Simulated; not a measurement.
# Pt4Al2, a composed functional: a self-consistent calculation at fixed positions

Program: an electronic-structure code (development build), plane waves with its own PAW datasets. The cell is a known structure type with other elements put in, at an estimated volume. It was generated, and needn't be a real material.

## Input

Lengths are in Å, energies in eV and positions fractional. Keys for the starting density, mixing and convergence are left out.

```yaml
crystal:
  lattice:
    - [0.0, 3.511895, 3.511895]
    - [3.511895, 0.0, 3.511895]
    - [3.511895, 3.511895, 0.0]
  atoms:
    - { symbol: Pt, position: [0.625, 0.625, 0.625] }
    - { symbol: Pt, position: [0.125, 0.625, 0.625] }
    - { symbol: Pt, position: [0.625, 0.625, 0.125] }
    - { symbol: Pt, position: [0.625, 0.125, 0.625] }
    - { symbol: Al, position: [0.0, 0.0, 0.0] }
    - { symbol: Al, position: [0.25, 0.25, 0.25] }
kpoints:
  mp_grid: { grid: [5, 5, 5], shift: [0.0, 0.0, 0.0] }
magnetization:
  spin_polarized: false
scf:
  occupations: { method: fermi_dirac }
  lower_state_search: "off"
hamiltonian:
  pseudopotentials: { kind: paw }
  xc: { exchange: { b88: 0.59, slater: 0.41 }, correlation: lda }
basis:
  ecutwfc: 420
```

## Result

- Free energy: -51018.3983 eV per cell, -8503.0664 eV per atom (its zero depends on the PAW datasets)
- Energy extrapolated to zero smearing: -51018.3151 eV per cell
- Valence electrons: 78
- k-points at the start of the run: 10
- Spin: not polarised

Electrons near each atom are the smooth valence density's integral over a sphere (radii in Å: Pt 1.40, Al 1.40). The spheres may overlap, only waves up to 11 Å⁻¹ are summed, and the values aren't ionic charges.

| Atom | Electrons |
|---|---|
| Pt 1 | 17.72 |
| Pt 2 | 17.72 |
| Pt 3 | 17.72 |
| Pt 4 | 17.72 |
| Al 5 | 2.01 |
| Al 6 | 2.01 |

Long-wave Fourier components of the smooth valence density, as its integral over the cell times exp(-iG·r), in electrons:

| h k l | d, Å | Re | Im |
|---|---|---|---|
| 0 1 0 | 4.055 | -17.9 | 17.9 |
| 1 0 0 | 4.055 | -17.9 | 17.9 |
| 1 1 1 | 4.055 | -17.9 | -17.9 |
| 0 0 1 | 4.055 | -17.9 | 17.9 |
| 0 1 -1 | 2.483 | 0.06 | 0.00 |
| 1 0 -1 | 2.483 | 0.06 | 0.00 |
| 1 2 1 | 2.483 | 0.06 | 0.00 |
| 1 -1 0 | 2.483 | 0.06 | 0.00 |
| 2 1 1 | 2.483 | 0.06 | 0.00 |
| 1 1 2 | 2.483 | 0.06 | 0.00 |
| 1 2 0 | 2.118 | 9.89 | 9.89 |
| 2 1 0 | 2.118 | 9.89 | 9.89 |
| 2 2 1 | 2.118 | 9.89 | -9.89 |
| 0 2 1 | 2.118 | 9.89 | 9.89 |

This state isn't known to be the ground state.
